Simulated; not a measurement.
# TeCu2Na2O6Co6S4Sn4, a composed functional: a self-consistent calculation at fixed positions

Program: an electronic-structure code (development build), plane waves with its own PAW datasets. The cell is a stack of two films. It was generated, and needn't be a real material.

## Input

Lengths are in Å, energies in eV and positions fractional. Keys for the starting density, mixing and convergence are left out.

```yaml
crystal:
  lattice:
    - [5.65993, -0.022313, 0.000551]
    - [0.59611, -5.199119, -0.000269]
    - [0.001262, 0.000806, 12.899601]
  atoms:
    - { symbol: Te, position: [0.154785, 0.333924, 0.173635] }
    - { symbol: Cu, position: [0.048384, 0.796721, 0.059883], spin: 1.0 }
    - { symbol: Cu, position: [0.255164, 0.840808, 0.29468], spin: 1.0 }
    - { symbol: Na, position: [0.711069, 0.065605, 0.239098] }
    - { symbol: Na, position: [0.573539, 0.579687, 0.109256] }
    - { symbol: O, position: [0.062529, 0.1736, 0.315951] }
    - { symbol: O, position: [0.377029, 0.969138, 0.155956] }
    - { symbol: O, position: [0.264903, 0.460042, 0.054704] }
    - { symbol: O, position: [0.950775, 0.670062, 0.188985] }
    - { symbol: O, position: [0.9342, 0.211566, 0.081298] }
    - { symbol: O, position: [0.383619, 0.434541, 0.269427] }
    - { symbol: Co, position: [0.819221, 0.152645, 0.475102], spin: 3.0 }
    - { symbol: Co, position: [0.322475, 0.690587, 0.765212], spin: 3.0 }
    - { symbol: Co, position: [0.081405, 0.914042, 0.618556], spin: 3.0 }
    - { symbol: Co, position: [0.567908, 0.44304, 0.901138], spin: 3.0 }
    - { symbol: Co, position: [0.31418, 0.20429, 0.477365], spin: 3.0 }
    - { symbol: Co, position: [0.795605, 0.674811, 0.774662], spin: 3.0 }
    - { symbol: S, position: [0.058162, 0.84248, 0.465926] }
    - { symbol: S, position: [0.560567, 0.383262, 0.740002] }
    - { symbol: S, position: [0.542028, 0.488463, 0.487543] }
    - { symbol: S, position: [0.085899, 0.981977, 0.784358] }
    - { symbol: Sn, position: [0.565219, 0.912998, 0.622673] }
    - { symbol: Sn, position: [0.078905, 0.434869, 0.899666] }
    - { symbol: Sn, position: [0.065851, 0.427463, 0.614188] }
    - { symbol: Sn, position: [0.565787, 0.924473, 0.902256] }
kpoints:
  mp_grid: { grid: [3, 4, 2], shift: [0.5, 0.5, 0.5] }
magnetization:
  spin_polarized: true
scf:
  occupations: { method: fermi_dirac }
hamiltonian:
  pseudopotentials: { kind: paw }
  xc: { exchange: { b88: 0.16, rpbe: 0.84 }, correlation: lyp }
basis:
  ecutwfc: 420
```

## Result

- Free energy: -85181.0358 eV per cell, -3407.2414 eV per atom (its zero depends on the PAW datasets)
- Energy extrapolated to zero smearing: -85180.7977 eV per cell
- Valence electrons: 290
- k-points at the start of the run: 12
- Spin: collinear

Electrons near each atom are the smooth valence density's integral over a sphere (radii in Å: Te 1.40, Cu 1.40, Na 1.40, O 0.95, Co 1.39, S 1.32, Sn 1.40). The spheres may overlap, only waves up to 11 Å⁻¹ are summed, and the values aren't ionic charges. The spin moments are the program's own, from other spheres that don't overlap.

| Atom | Electrons | Spin moment, μB |
|---|---|---|
| Te 1 | 15.21 | 0.00 |
| Cu 2 | 18.71 | 0.00 |
| Cu 3 | 18.55 | -0.16 |
| Na 4 | 8.42 | 0.00 |
| Na 5 | 8.61 | 0.00 |
| O 6 | 5.61 | -0.01 |
| O 7 | 5.62 | -0.04 |
| O 8 | 5.89 | 0.00 |
| O 9 | 5.71 | 0.00 |
| O 10 | 5.71 | 0.00 |
| O 11 | 5.69 | -0.02 |
| Co 12 | 16.98 | 0.69 |
| Co 13 | 17.83 | 0.06 |
| Co 14 | 17.36 | 0.04 |
| Co 15 | 16.90 | 0.01 |
| Co 16 | 16.70 | 1.08 |
| Co 17 | 17.16 | 0.18 |
| S 18 | 5.87 | -0.01 |
| S 19 | 5.84 | 0.00 |
| S 20 | 5.49 | 0.06 |
| S 21 | 5.86 | 0.00 |
| Sn 22 | 12.26 | -0.01 |
| Sn 23 | 12.23 | 0.00 |
| Sn 24 | 12.32 | -0.01 |
| Sn 25 | 12.37 | 0.00 |

Long-wave Fourier components of the smooth valence density, as its integral over the cell times exp(-iG·r), in electrons:

| h k l | d, Å | Re | Im |
|---|---|---|---|
| 0 0 1 | 12.900 | 3.92 | 13.3 |
| 0 0 2 | 6.450 | -9.08 | -15.8 |
| 1 0 0 | 5.620 | 17.6 | -35.7 |
| 0 1 0 | 5.197 | 1.92 | 18.4 |
| 1 0 1 | 5.153 | -29.9 | -6.90 |
| 1 0 -1 | 5.152 | 18.5 | 19.1 |
| 0 1 -1 | 4.821 | -13.1 | 43.4 |
| 0 1 1 | 4.820 | -65.1 | 5.52 |
| 0 0 3 | 4.300 | -31.9 | 7.93 |
| 1 0 2 | 4.238 | -3.06 | -21.3 |
| 1 0 -2 | 4.237 | 21.6 | 44.2 |
| 1 1 0 | 4.062 | 17.3 | 3.96 |
| 0 1 -2 | 4.047 | -5.35 | -28.0 |
| 0 1 2 | 4.046 | 20.2 | -49.9 |

This state isn't known to be the ground state.
